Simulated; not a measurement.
# P4Nb4Zr4, PBEsol: a self-consistent calculation at fixed positions

Program: an electronic-structure code (development build), plane waves with its own PAW datasets. The cell matches entry 1541205 of the Crystallography Open Database, at 1.030 times its volume per atom.

## Input

Lengths are in Å, energies in eV and positions fractional. Keys for the starting density, mixing and convergence are left out.

```yaml
crystal:
  lattice:
    - [6.95333782, 0.0, 0.0]
    - [0.0, 3.60546435, 0.0]
    - [0.0, 0.0, 8.41840482]
  atoms:
    - { symbol: P, position: [0.2622, 0.25, 0.6426] }
    - { symbol: P, position: [0.2378, 0.75, 0.1426] }
    - { symbol: P, position: [0.7622, 0.25, 0.8574] }
    - { symbol: P, position: [0.7378, 0.75, 0.3574] }
    - { symbol: Nb, position: [0.13994, 0.25, 0.93965] }
    - { symbol: Nb, position: [0.36006, 0.75, 0.43965] }
    - { symbol: Nb, position: [0.63994, 0.25, 0.56035] }
    - { symbol: Nb, position: [0.86006, 0.75, 0.06035] }
    - { symbol: Zr, position: [0.0332, 0.25, 0.33141] }
    - { symbol: Zr, position: [0.4668, 0.75, 0.83141] }
    - { symbol: Zr, position: [0.5332, 0.25, 0.16859] }
    - { symbol: Zr, position: [0.9668, 0.75, 0.66859] }
kpoints:
  mp_grid: { grid: [3, 5, 2], shift: [0.0, 0.5, 0.0] }
magnetization:
  spin_polarized: false
scf:
  occupations: { method: cold, width: 0.0122 }
  lower_state_search: "off"
hamiltonian:
  pseudopotentials: { kind: paw }
  xc: pbesol
basis:
  ecutwfc: 420
```

## Result

- Free energy: -37470.4807 eV per cell, -3122.5401 eV per atom (its zero depends on the PAW datasets)
- Energy extrapolated to zero smearing: -37470.4806 eV per cell
- Valence electrons: 120
- k-points at the start of the run: 12
- Spin: not polarised

Electrons near each atom are the smooth valence density's integral over a sphere (radii in Å: P 1.39, Nb 1.40, Zr 1.40). The spheres may overlap, only waves up to 11 Å⁻¹ are summed, and the values aren't ionic charges.

| Atom | Electrons |
|---|---|
| P 1 | 4.88 |
| P 2 | 4.88 |
| P 3 | 4.88 |
| P 4 | 4.88 |
| Nb 5 | 11.50 |
| Nb 6 | 11.50 |
| Nb 7 | 11.50 |
| Nb 8 | 11.50 |
| Zr 9 | 10.08 |
| Zr 10 | 10.08 |
| Zr 11 | 10.08 |
| Zr 12 | 10.08 |

Long-wave Fourier components of the smooth valence density, as its integral over the cell times exp(-iG·r), in electrons:

| h k l | d, Å | Re | Im |
|---|---|---|---|
| 1 0 1 | 5.361 | 7.44 | 0.00 |
| 1 0 -1 | 5.361 | 7.44 | 0.00 |
| 0 0 2 | 4.209 | 7.14 | 0.00 |
| 1 0 2 | 3.601 | 12.8 | 0.00 |
| 1 0 -2 | 3.601 | -12.8 | 0.00 |
| 2 0 0 | 3.477 | 10.2 | 0.00 |
| 0 1 1 | 3.314 | -5.14 | 0.00 |
| 0 1 -1 | 3.314 | 5.14 | 0.00 |
| 2 0 1 | 3.213 | 0.60 | 0.00 |
| 2 0 -1 | 3.213 | -0.60 | 0.00 |
| 1 1 1 | 2.992 | -12.7 | 0.00 |
| 1 1 -1 | 2.992 | -12.7 | 0.00 |
| 1 -1 1 | 2.992 | 12.7 | 0.00 |
| 1 -1 -1 | 2.992 | 12.7 | 0.00 |

This state isn't known to be the ground state.
